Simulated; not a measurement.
# ThAs, HSE06: a self-consistent calculation at fixed positions

Program: an electronic-structure code (development build), plane waves with its own PAW datasets. The cell is strained, with displaced atoms. It was generated, and needn't be a real material.

## Input

Lengths are in Å, energies in eV and positions fractional. Keys for the starting density, mixing and convergence are left out.

```yaml
crystal:
  lattice:
    - [0.023314, 3.085836, 3.116282]
    - [3.045141, 0.027215, 3.112381]
    - [2.997059, 3.033854, 0.075297]
  atoms:
    - { symbol: Th, position: [0.00703, 0.986752, 0.006906] }
    - { symbol: As, position: [0.499396, 0.502357, 0.506514] }
kpoints:
  mp_grid: { grid: [3, 3, 4], shift: [0, 0, 0] }
magnetization:
  spin_polarized: false
scf:
  occupations: { method: fermi_dirac }
hamiltonian:
  pseudopotentials: { kind: paw }
  xc: hse06
basis:
  ecutwfc: 420
```

## Result

The hybrid ran on the mesh above. Its free energy and density were then corrected to a 5×5×5 mesh, by adding the change that a PBE run showed between the two meshes.

- Free energy: -18096.3465 eV per cell, -9048.1733 eV per atom (its zero depends on the PAW datasets)
- Valence electrons: 27
- k-points at the start of the run: 19
- Spin: not polarised

Electrons near each atom are the smooth valence density's integral over a sphere (radii in Å: Th 1.40, As 1.40). The spheres may overlap, only waves up to 11 Å⁻¹ are summed, and the values aren't ionic charges.

| Atom | Electrons |
|---|---|
| Th 1 | 8.41 |
| As 2 | 14.28 |

Long-wave Fourier components of the smooth valence density, as its integral over the cell times exp(-iG·r), in electrons:

| h k l | d, Å | Re | Im |
|---|---|---|---|
| 1 1 1 | 3.562 | -6.14 | 0.56 |
| 1 0 0 | 3.526 | -6.17 | -0.27 |
| 0 1 0 | 3.521 | -6.18 | 0.59 |
| 0 0 1 | 3.447 | -6.22 | 0.24 |
| 1 1 0 | 3.075 | 14.2 | 0.04 |
| 1 0 1 | 3.045 | 14.0 | -0.71 |
| 0 1 1 | 3.009 | 13.8 | -0.41 |
| 2 1 1 | 2.193 | 9.36 | -0.45 |
| 1 2 1 | 2.176 | 9.23 | -0.40 |
| 1 -1 0 | 2.150 | 9.08 | -0.04 |
| 0 1 -1 | 2.136 | 8.99 | 0.37 |
| 1 1 2 | 2.131 | 8.93 | -0.77 |
| 1 0 -1 | 2.126 | 8.93 | 0.34 |
| 2 2 1 | 1.873 | -5.86 | 0.44 |

This state isn't known to be the ground state.
